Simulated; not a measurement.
# Pb3Sr2Al4, r2SCAN: a self-consistent calculation at fixed positions

Program: an electronic-structure code (development build), plane waves with its own PAW datasets. The cell is a crystal's, with a point defect. It was generated, and needn't be a real material.

## Input

Lengths are in Å, energies in eV and positions fractional. Keys for the starting density, mixing and convergence are left out.

```yaml
crystal:
  lattice:
    - [-0.23433, 8.848619, -0.013853]
    - [4.439199, -0.117165, 0.015681]
    - [2.141345, 2.162261, -5.734917]
  atoms:
    - { symbol: Pb, position: [0.18501, 0.376934, 0.258268] }
    - { symbol: Pb, position: [0.673089, 0.380382, 0.263971] }
    - { symbol: Pb, position: [0.817762, 0.648119, 0.761132] }
    - { symbol: Sr, position: [0.988223, 0.034556, 0.012282] }
    - { symbol: Sr, position: [0.508519, 0.025283, 0.988424] }
    - { symbol: Al, position: [0.394356, 0.269021, 0.499865] }
    - { symbol: Al, position: [0.867214, 0.262746, 0.530896] }
    - { symbol: Al, position: [0.124512, 0.75187, 0.506829] }
    - { symbol: Al, position: [0.621294, 0.766456, 0.468995] }
kpoints:
  mp_grid: { grid: [3, 4, 3], shift: [0.5, 0.5, 0.5] }
magnetization:
  spin_polarized: false
scf:
  occupations: { method: fermi_dirac }
  lower_state_search: "off"
hamiltonian:
  pseudopotentials: { kind: paw }
  xc: r2scan
basis:
  ecutwfc: 500
```

## Result

- Free energy: -45032.0754 eV per cell, -5003.5639 eV per atom (its zero depends on the PAW datasets)
- Energy extrapolated to zero smearing: -45031.9909 eV per cell
- Valence electrons: 74
- k-points at the start of the run: 18
- Spin: not polarised

Electrons near each atom are the smooth valence density's integral over a sphere (radii in Å: Pb 1.40, Sr 1.40, Al 1.40). The spheres may overlap, only waves up to 11 Å⁻¹ are summed, and the values aren't ionic charges.

| Atom | Electrons |
|---|---|
| Pb 1 | 12.35 |
| Pb 2 | 12.58 |
| Pb 3 | 12.46 |
| Sr 4 | 8.05 |
| Sr 5 | 8.05 |
| Al 6 | 2.13 |
| Al 7 | 2.23 |
| Al 8 | 2.11 |
| Al 9 | 2.21 |

Long-wave Fourier components of the smooth valence density, as its integral over the cell times exp(-iG·r), in electrons:

| h k l | d, Å | Re | Im |
|---|---|---|---|
| 1 0 0 | 8.241 | 4.05 | 12.5 |
| 1 0 1 | 5.793 | -10.0 | 6.11 |
| 0 0 1 | 5.739 | 6.83 | -11.4 |
| 0 1 0 | 4.146 | -8.03 | -7.99 |
| 2 0 1 | 4.128 | -10.5 | 7.59 |
| 0 1 1 | 4.127 | -8.16 | 7.34 |
| 2 0 0 | 4.121 | -6.26 | -7.59 |
| 1 0 -1 | 4.070 | 9.74 | -3.03 |
| 1 -1 0 | 3.994 | 5.11 | -7.57 |
| 1 1 1 | 3.825 | 1.25 | -9.57 |
| 1 -1 -1 | 3.569 | -7.48 | -1.47 |
| 1 1 0 | 3.469 | -8.08 | -0.79 |
| 2 -1 0 | 3.216 | 31.0 | 4.63 |
| 1 0 2 | 3.078 | -4.19 | -7.59 |

This state isn't known to be the ground state.
